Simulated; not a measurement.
# SbLuPt, PBE: a self-consistent calculation at fixed positions

Program: an electronic-structure code (development build), plane waves with its own PAW datasets. The cell is a known structure type with other elements put in, then strained and with its atoms displaced. It was generated, and needn't be a real material.

## Input

Lengths are in Å, energies in eV and positions fractional. Keys for the starting density, mixing and convergence are left out.

```yaml
crystal:
  lattice:
    - [-0.003602, 3.236098, 3.231599]
    - [3.238478, -0.009592, 3.237589]
    - [3.227375, 3.230985, 0.001511]
  atoms:
    - { symbol: Sb, position: [0.008969, 0.973341, 0.021941] }
    - { symbol: Lu, position: [0.520148, 0.517176, 0.482887] }
    - { symbol: Pt, position: [0.252722, 0.240159, 0.239399] }
kpoints:
  mp_grid: { grid: [5, 5, 5], shift: [0.5, 0.0, 0.0] }
magnetization:
  spin_polarized: false
scf:
  occupations: { method: fermi_dirac }
  lower_state_search: "off"
hamiltonian:
  pseudopotentials: { kind: paw }
  xc: pbe
basis:
  ecutwfc: 420
```

## Result

- Free energy: -33743.2059 eV per cell, -11247.7353 eV per atom (its zero depends on the PAW datasets)
- Energy extrapolated to zero smearing: -33743.2040 eV per cell
- Valence electrons: 58
- k-points at the start of the run: 63
- Spin: not polarised

Electrons near each atom are the smooth valence density's integral over a sphere (radii in Å: Sb 1.40, Lu 1.40, Pt 1.40). The spheres may overlap, only waves up to 11 Å⁻¹ are summed, and the values aren't ionic charges.

| Atom | Electrons |
|---|---|
| Sb 1 | 13.24 |
| Lu 2 | 23.01 |
| Pt 3 | 17.22 |

Long-wave Fourier components of the smooth valence density, as the integral over the cell of the density times exp(-iG·r), in electrons:

| h k l | d, Å | Re | Im |
|---|---|---|---|
| 0 1 0 | 3.747 | -8.02 | -9.13 |
| 1 0 0 | 3.737 | -8.88 | -11.1 |
| 1 1 1 | 3.732 | -10.1 | 15.0 |
| 0 0 1 | 3.729 | -7.93 | -16.4 |
| 1 0 1 | 3.238 | 15.6 | -2.74 |
| 0 1 1 | 3.235 | 15.8 | -1.22 |
| 1 1 0 | 3.234 | 15.2 | -3.65 |
| 1 -1 0 | 2.294 | 28.7 | -2.39 |
| 0 1 -1 | 2.290 | 28.2 | -1.04 |
| 1 2 1 | 2.290 | 28.3 | -0.99 |
| 2 1 1 | 2.287 | 28.3 | -3.38 |
| 1 0 -1 | 2.284 | 28.4 | -3.40 |
| 1 1 2 | 2.283 | 28.6 | 0.01 |
| 1 -1 1 | 1.956 | -6.94 | -9.09 |

This state isn't known to be the ground state.
